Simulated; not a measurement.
# CeSi2Cr2C, r2SCAN: a self-consistent calculation at fixed positions

Program: an electronic-structure code (development build), plane waves with its own PAW datasets. The cell is strained, with displaced atoms. It was generated, and needn't be a real material.

## Input

Lengths are in Å, energies in eV and positions fractional. Keys for the starting density, mixing and convergence are left out.

```yaml
crystal:
  lattice:
    - [4.024789, -0.00401, 0.00273]
    - [-0.00401, 4.00713, 0.001695]
    - [0.003595, 0.002232, 5.284198]
  atoms:
    - { symbol: Ce, position: [0.011228, 0.007632, 0.9641] }
    - { symbol: Si, position: [0.505897, 0.472668, 0.248607] }
    - { symbol: Si, position: [0.52226, 0.494252, 0.785931] }
    - { symbol: Cr, position: [0.006243, 0.506003, 0.505655] }
    - { symbol: Cr, position: [0.530854, 0.00833, 0.528974] }
    - { symbol: C, position: [0.046095, 0.007977, 0.523897] }
kpoints:
  mp_grid: { grid: [5, 5, 4], shift: [0.0, 0.5, 0.5] }
magnetization:
  spin_polarized: true
  magnetic_field: 43.26
scf:
  occupations: { method: fermi_dirac }
hamiltonian:
  pseudopotentials: { kind: paw }
  xc: r2scan
basis:
  ecutwfc: 500
```

## Result

- Free energy: -14886.9247 eV per cell, -2481.1541 eV per atom (its zero depends on the PAW datasets)
- Energy extrapolated to zero smearing: -14886.8368 eV per cell
- Valence electrons: 52
- k-points at the start of the run: 50
- Spin: collinear
- Total spin moment of the cell: about 2.2 μB

Electrons near each atom are the smooth valence density's integral over a sphere (radii in Å: Ce 1.40, Si 1.40, Cr 1.40, C 1.06). The spheres may overlap, only waves up to 11 Å⁻¹ are summed, and the values aren't ionic charges. The spin moments are the program's own, from other spheres that don't overlap.

| Atom | Electrons | Spin moment, μB |
|---|---|---|
| Ce 1 | 9.46 | 0.03 |
| Si 2 | 3.66 | -0.06 |
| Si 3 | 3.80 | -0.05 |
| Cr 4 | 14.03 | 1.36 |
| Cr 5 | 14.11 | 0.70 |
| C 6 | 3.98 | -0.15 |

Long-wave Fourier components of the smooth valence density, as its integral over the cell times exp(-iG·r), in electrons:

| h k l | d, Å | Re | Im |
|---|---|---|---|
| 0 0 1 | 5.284 | -18.4 | 5.04 |
| 1 0 0 | 4.025 | 5.84 | 0.75 |
| 0 1 0 | 4.007 | 5.80 | -1.08 |
| 1 0 1 | 3.204 | 1.63 | -0.93 |
| 1 0 -1 | 3.200 | 2.18 | -1.23 |
| 0 1 1 | 3.194 | 2.25 | 3.00 |
| 0 1 -1 | 3.192 | 2.29 | -2.97 |
| 1 -1 0 | 2.842 | -10.0 | 0.27 |
| 1 1 0 | 2.837 | -9.90 | 1.72 |
| 0 0 2 | 2.642 | 20.1 | -2.38 |
| 1 -1 1 | 2.504 | 17.3 | -1.57 |
| 1 -1 -1 | 2.503 | 17.6 | 0.03 |
| 1 1 1 | 2.501 | 17.2 | -3.11 |
| 1 1 -1 | 2.498 | 17.3 | -1.54 |

This state isn't known to be the ground state. An open f shell has many self-consistent states, and a run often ends in a higher one.
